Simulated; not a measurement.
# MoHfRb2F6, r2SCAN with spin-orbit coupling: a self-consistent calculation at fixed positions

Program: an electronic-structure code (development build), plane waves with its own PAW datasets. The cell is a known structure type with other elements put in, at an estimated volume. It was generated, and needn't be a real material.

## Input

Lengths are in Å, energies in eV and positions fractional. Keys for the starting density, mixing and convergence are left out.

```yaml
crystal:
  lattice:
    - [0.0, 4.290016, 4.290016]
    - [4.290016, 0.0, 4.290016]
    - [4.290016, 4.290016, 0.0]
  atoms:
    - { symbol: Mo, position: [0.0, 0.0, 0.0] }
    - { symbol: Hf, position: [0.5, 0.5, 0.5] }
    - { symbol: Rb, position: [0.25, 0.25, 0.25] }
    - { symbol: Rb, position: [0.75, 0.75, 0.75] }
    - { symbol: F, position: [0.773, 0.227, 0.227] }
    - { symbol: F, position: [0.227, 0.773, 0.227] }
    - { symbol: F, position: [0.227, 0.773, 0.773] }
    - { symbol: F, position: [0.773, 0.227, 0.773] }
    - { symbol: F, position: [0.227, 0.227, 0.773] }
    - { symbol: F, position: [0.773, 0.773, 0.227] }
kpoints:
  mp_grid: { grid: [4, 4, 4], shift: [0.0, 0.0, 0.0] }
magnetization:
  noncollinear: true
  spin_orbit: true
scf:
  occupations: { method: fermi_dirac, width: 0.0106 }
hamiltonian:
  pseudopotentials: { kind: paw_fr }
  xc: r2scan
basis:
  ecutwfc: 500
```

## Result

- Free energy: -32078.5927 eV per cell, -3207.8593 eV per atom (its zero depends on the PAW datasets)
- Energy extrapolated to zero smearing: -32078.5859 eV per cell
- Valence electrons: 100
- k-points at the start of the run: 8
- Spin: spinor wavefunctions, with every site's spin moment under 0.01 μB

Electrons near each atom are the smooth valence density's integral over a sphere (radii in Å: Mo 1.40, Hf 1.40, Rb 1.40, F 0.96). The spheres may overlap, only waves up to 11 Å⁻¹ are summed, and the values aren't ionic charges.

| Atom | Electrons |
|---|---|
| Mo 1 | 13.70 |
| Hf 2 | 23.88 |
| Rb 3 | 7.49 |
| Rb 4 | 7.49 |
| F 5 | 6.79 |
| F 6 | 6.79 |
| F 7 | 6.79 |
| F 8 | 6.79 |
| F 9 | 6.79 |
| F 10 | 6.79 |

Long-wave Fourier components of the smooth valence density, as its integral over the cell times exp(-iG·r), in electrons:

| h k l | d, Å | Re | Im |
|---|---|---|---|
| 0 0 1 | 4.954 | -5.34 | 0.00 |
| 0 1 0 | 4.954 | -5.34 | 0.00 |
| 1 0 0 | 4.954 | -5.34 | 0.00 |
| 1 1 1 | 4.954 | -5.34 | 0.00 |
| 0 1 1 | 4.290 | 32.3 | 0.00 |
| 1 0 1 | 4.290 | 32.3 | 0.00 |
| 1 1 0 | 4.290 | 32.3 | 0.00 |
| 0 1 -1 | 3.034 | 23.7 | 0.00 |
| 1 0 -1 | 3.034 | 23.7 | 0.00 |
| 1 1 2 | 3.034 | 23.7 | 0.00 |
| 1 -1 0 | 3.034 | 23.7 | 0.00 |
| 1 2 1 | 3.034 | 23.7 | 0.00 |
| 2 1 1 | 3.034 | 23.7 | 0.00 |
| 0 1 2 | 2.587 | -10.4 | 0.00 |

A later search on this cell and these settings reached a state 186 meV per atom lower, so the state above isn't the ground state.
